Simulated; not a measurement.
# F5KRb2O, LDA: a self-consistent calculation at fixed positions

Program: an electronic-structure code (development build), plane waves with its own PAW datasets. The cell is a crystal's, with a point defect. It was generated, and needn't be a real material.

## Input

Lengths are in Å, energies in eV and positions fractional. Keys for the starting density, mixing and convergence are left out.

```yaml
crystal:
  lattice:
    - [-0.019685, 4.513514, 4.497391]
    - [4.522765, 0.008313, 4.469394]
    - [4.559377, 4.522128, -0.028299]
  atoms:
    - { symbol: F, position: [0.779397, 0.24562, 0.22905] }
    - { symbol: F, position: [0.247093, 0.773165, 0.234426] }
    - { symbol: F, position: [0.24506, 0.773509, 0.749009] }
    - { symbol: F, position: [0.770589, 0.228383, 0.755294] }
    - { symbol: F, position: [0.760169, 0.764746, 0.235023] }
    - { symbol: K, position: [0.50678, 0.512573, 0.49278] }
    - { symbol: Rb, position: [0.237394, 0.264096, 0.254075] }
    - { symbol: Rb, position: [0.752144, 0.744378, 0.753425] }
    - { symbol: O, position: [0.986977, 0.007557, 0.001491] }
kpoints:
  mp_grid: { grid: [4, 4, 4], shift: [0.0, 0.0, 0.0] }
magnetization:
  spin_polarized: false
scf:
  occupations: { method: tetrahedron }
  lower_state_search: "off"
hamiltonian:
  pseudopotentials: { kind: paw }
  xc: lda
total_charge: -2
basis:
  ecutwfc: 420
```

## Result

- Free energy: -12353.0064 eV per cell, -1372.5563 eV per atom (its zero depends on the PAW datasets)
- Valence electrons: 70
- k-points at the start of the run: 36
- Spin: not polarised

Electrons near each atom are the smooth valence density's integral over a sphere (radii in Å: F 0.96, K 1.40, Rb 1.40, O 0.95). The spheres may overlap, only waves up to 11 Å⁻¹ are summed, and the values aren't ionic charges.

| Atom | Electrons |
|---|---|
| F 1 | 6.63 |
| F 2 | 6.64 |
| F 3 | 6.64 |
| F 4 | 6.63 |
| F 5 | 6.66 |
| K 6 | 8.14 |
| Rb 7 | 7.46 |
| Rb 8 | 7.45 |
| O 9 | 5.20 |

Long-wave Fourier components of the smooth valence density, as its integral over the cell times exp(-iG·r), in electrons:

| h k l | d, Å | Re | Im |
|---|---|---|---|
| 0 0 1 | 5.248 | 0.66 | -7.02 |
| 1 0 0 | 5.235 | 1.79 | 7.30 |
| 1 1 1 | 5.205 | -0.44 | 7.35 |
| 0 1 0 | 5.192 | 1.21 | 6.98 |
| 0 1 1 | 4.551 | 6.50 | 0.34 |
| 1 0 1 | 4.514 | 6.51 | 0.67 |
| 1 1 0 | 4.497 | 19.2 | -2.38 |
| 1 0 -1 | 3.219 | 13.4 | 1.89 |
| 1 1 2 | 3.211 | 1.89 | -0.35 |
| 1 -1 0 | 3.199 | 2.11 | 2.21 |
| 0 1 -1 | 3.186 | 13.2 | -0.94 |
| 2 1 1 | 3.186 | 13.0 | -0.11 |
| 1 2 1 | 3.179 | 13.1 | 0.56 |
| 0 1 2 | 2.751 | -1.88 | -5.73 |

This state isn't known to be the ground state.
